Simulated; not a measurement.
# Mn2Sb2S4Br2, r2SCAN: a self-consistent calculation at fixed positions

Program: an electronic-structure code (development build), plane waves with its own PAW datasets. The cell is strained, with displaced atoms. It was generated, and needn't be a real material.

## Input

Lengths are in Å, energies in eV and positions fractional. Keys for the starting density, mixing and convergence are left out.

```yaml
crystal:
  lattice:
    - [-0.007263, 3.876569, -0.038193]
    - [6.347211, -1.950232, 0.060144]
    - [0.105419, 0.094734, -9.543389]
  atoms:
    - { symbol: Mn, position: [0.01573, 0.999071, 0.495086] }
    - { symbol: Sb, position: [0.286793, 0.589045, 0.817994] }
    - { symbol: Sb, position: [0.693398, 0.412673, 0.195817] }
    - { symbol: S, position: [0.919046, 0.853353, 0.753448] }
    - { symbol: S, position: [0.067806, 0.146154, 0.237491] }
    - { symbol: Br, position: [0.349521, 0.738135, 0.42338] }
    - { symbol: Br, position: [0.637524, 0.269696, 0.567924] }
    - { symbol: S, position: [0.358501, 0.717674, 0.045115] }
    - { symbol: S, position: [0.637212, 0.279586, 0.953349] }
    - { symbol: Mn, position: [0.997961, 0.008652, 0.997187] }
kpoints:
  mp_grid: { grid: [5, 3, 2], shift: [0.5, 0.0, 0.0] }
magnetization:
  spin_polarized: false
scf:
  occupations: { method: fermi_dirac }
  lower_state_search: "off"
hamiltonian:
  pseudopotentials: { kind: paw }
  xc: r2scan
basis:
  ecutwfc: 500
```

## Result

- Free energy: -30016.0667 eV per cell, -3001.6067 eV per atom (its zero depends on the PAW datasets)
- Energy extrapolated to zero smearing: -30015.8437 eV per cell
- Valence electrons: 98
- k-points at the start of the run: 16
- Spin: not polarised

Electrons near each atom are the smooth valence density's integral over a sphere (radii in Å: Mn 1.40, Sb 1.40, S 1.32, Br 1.40). The spheres may overlap, only waves up to 11 Å⁻¹ are summed, and the values aren't ionic charges.

| Atom | Electrons |
|---|---|
| Mn 1 | 14.00 |
| Sb 2 | 13.00 |
| Sb 3 | 12.92 |
| S 4 | 5.28 |
| S 5 | 5.32 |
| Br 6 | 6.09 |
| Br 7 | 6.06 |
| S 8 | 5.38 |
| S 9 | 5.31 |
| Mn 10 | 14.08 |

Long-wave Fourier components of the smooth valence density, as its integral over the cell times exp(-iG·r), in electrons:

| h k l | d, Å | Re | Im |
|---|---|---|---|
| 0 0 1 | 9.543 | 10.0 | -0.87 |
| 0 1 0 | 6.344 | 8.22 | -0.52 |
| 0 1 1 | 5.294 | -20.0 | -0.20 |
| 0 1 -1 | 5.272 | 3.69 | -0.48 |
| 0 0 2 | 4.771 | 13.4 | 2.58 |
| 0 1 2 | 3.822 | 19.4 | -0.35 |
| 0 1 -2 | 3.805 | 40.6 | -0.34 |
| 1 -1 0 | 3.711 | 14.0 | -0.92 |
| 1 0 0 | 3.703 | 14.1 | -1.39 |
| 1 -1 1 | 3.479 | -11.9 | 2.18 |
| 1 0 1 | 3.476 | 8.87 | 1.21 |
| 1 -1 -1 | 3.438 | 10.3 | 3.86 |
| 1 0 -1 | 3.429 | -12.1 | -0.53 |
| 0 0 3 | 3.181 | -15.0 | 1.58 |

This state isn't known to be the ground state.
